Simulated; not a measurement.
# CdMgC2O6, PBE: a self-consistent calculation at fixed positions

Program: an electronic-structure code (development build), plane waves with its own PAW datasets. The cell is strained, with displaced atoms. It was generated, and needn't be a real material.

## Input

Lengths are in Å, energies in eV and positions fractional. Keys for the starting density, mixing and convergence are left out.

```yaml
crystal:
  lattice:
    - [2.386754, 4.103676, 0.008789]
    - [-2.439782, 4.134292, 0.020733]
    - [0.00464, -2.727387, 5.127992]
  atoms:
    - { symbol: Cd, position: [0.007722, 0.012163, 0.989607] }
    - { symbol: Mg, position: [0.489096, 0.50518, 0.486052] }
    - { symbol: C, position: [0.248326, 0.234588, 0.746633] }
    - { symbol: C, position: [0.768159, 0.760979, 0.264734] }
    - { symbol: O, position: [0.734989, 0.766737, 0.829258] }
    - { symbol: O, position: [0.316509, 0.748799, 0.836819] }
    - { symbol: O, position: [0.752842, 0.32148, 0.809692] }
    - { symbol: O, position: [0.246211, 0.231306, 0.180394] }
    - { symbol: O, position: [0.707073, 0.248427, 0.178072] }
    - { symbol: O, position: [0.22221, 0.693993, 0.153964] }
kpoints:
  mp_grid: { grid: [5, 5, 4], shift: [0.0, 0.0, 0.0] }
magnetization:
  spin_polarized: false
scf:
  occupations: { method: methfessel_paxton, width: 0.0399 }
  lower_state_search: "off"
hamiltonian:
  pseudopotentials: { kind: paw }
  xc: pbe
basis:
  ecutwfc: 420
```

## Result

- Free energy: -14049.0586 eV per cell, -1404.9059 eV per atom (its zero depends on the PAW datasets)
- Energy extrapolated to zero smearing: -14049.0582 eV per cell
- Valence electrons: 74
- k-points at the start of the run: 51
- Spin: not polarised

Electrons near each atom are the smooth valence density's integral over a sphere (radii in Å: Cd 1.40, Mg 1.40, C 1.06, O 0.95). The spheres may overlap, only waves up to 11 Å⁻¹ are summed, and the values aren't ionic charges.

| Atom | Electrons |
|---|---|
| Cd 1 | 22.17 |
| Mg 2 | 9.48 |
| C 3 | 2.81 |
| C 4 | 2.80 |
| O 5 | 5.53 |
| O 6 | 5.72 |
| O 7 | 5.63 |
| O 8 | 5.76 |
| O 9 | 5.63 |
| O 10 | 5.62 |

Long-wave Fourier components of the smooth valence density, as its integral over the cell times exp(-iG·r), in electrons:

| h k l | d, Å | Re | Im |
|---|---|---|---|
| 0 0 1 | 5.138 | 23.2 | 0.51 |
| 0 1 0 | 4.049 | 5.19 | -0.81 |
| 1 0 0 | 3.999 | 5.09 | -0.99 |
| 1 1 -1 | 3.972 | 4.44 | -2.88 |
| 0 1 -1 | 3.667 | 25.4 | -0.88 |
| 1 0 -1 | 3.649 | 25.2 | -1.09 |
| 1 1 0 | 3.643 | 25.4 | -2.33 |
| 0 1 1 | 2.847 | 14.1 | 0.97 |
| 1 0 1 | 2.820 | 14.1 | -1.30 |
| 1 1 -2 | 2.804 | 14.1 | -2.05 |
| 0 0 2 | 2.569 | 1.68 | 2.53 |
| 1 1 1 | 2.476 | 13.5 | -1.31 |
| 1 0 -2 | 2.474 | 12.3 | -1.55 |
| 0 1 -2 | 2.473 | 12.8 | 1.15 |

This state isn't known to be the ground state.
